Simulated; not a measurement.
# Na2Sn2As2, PBE: a self-consistent calculation at fixed positions

Program: an electronic-structure code (development build), plane waves with its own PAW datasets. The cell is a crystal's, with a point defect. It was generated, and needn't be a real material.

## Input

Lengths are in Å, energies in eV and positions fractional. Keys for the starting density, mixing and convergence are left out.

```yaml
crystal:
  lattice:
    - [2.055116, 3.560863, -0.001388]
    - [-2.029919, 3.546315, -0.004475]
    - [0.009048, -0.009921, 12.015066]
  atoms:
    - { symbol: Na, position: [0.999631, 0.004893, 0.345307] }
    - { symbol: Sn, position: [0.854705, 0.037539, 0.847941] }
    - { symbol: As, position: [0.344597, 0.328607, 0.488515] }
    - { symbol: As, position: [0.705517, 0.659798, 0.944409] }
    - { symbol: Sn, position: [0.652498, 0.666596, 0.656997] }
    - { symbol: Na, position: [0.287152, 0.387225, 0.144655] }
kpoints:
  mp_grid: { grid: [5, 5, 2], shift: [0.0, 0.5, 0.0] }
magnetization:
  spin_polarized: false
scf:
  occupations: { method: cold, width: 0.0627 }
  lower_state_search: "off"
hamiltonian:
  pseudopotentials: { kind: paw }
  xc: pbe
basis:
  ecutwfc: 420
```

## Result

- Free energy: -24732.1673 eV per cell, -4122.0279 eV per atom (its zero depends on the PAW datasets)
- Energy extrapolated to zero smearing: -24732.1677 eV per cell
- Valence electrons: 76
- k-points at the start of the run: 26
- Spin: not polarised

Electrons near each atom are the smooth valence density's integral over a sphere (radii in Å: Na 1.40, Sn 1.40, As 1.40). The spheres may overlap, only waves up to 11 Å⁻¹ are summed, and the values aren't ionic charges.

| Atom | Electrons |
|---|---|
| Na 1 | 8.29 |
| Sn 2 | 12.44 |
| As 3 | 13.79 |
| As 4 | 14.27 |
| Sn 5 | 12.02 |
| Na 6 | 8.19 |

Long-wave Fourier components of the smooth valence density, as the integral over the cell of the density times exp(-iG·r), in electrons:

| h k l | d, Å | Re | Im |
|---|---|---|---|
| 0 0 1 | 12.015 | -0.12 | 12.0 |
| 0 0 2 | 6.008 | 10.2 | 10.6 |
| 0 0 3 | 4.005 | -4.93 | 7.41 |
| 1 1 0 | 3.554 | -5.41 | 4.94 |
| 1 0 0 | 3.553 | -3.50 | 9.57 |
| 0 1 0 | 3.531 | -5.14 | 0.71 |
| 1 1 -1 | 3.409 | -12.0 | -2.97 |
| 1 0 1 | 3.407 | -17.1 | 9.87 |
| 1 0 -1 | 3.406 | 25.8 | 19.5 |
| 1 1 1 | 3.406 | 8.82 | -8.37 |
| 0 1 -1 | 3.389 | 12.2 | 9.80 |
| 0 1 1 | 3.386 | -12.4 | 10.3 |
| 1 1 -2 | 3.061 | -10.2 | -10.6 |
| 1 0 2 | 3.058 | -21.0 | 10.1 |

This state isn't known to be the ground state.
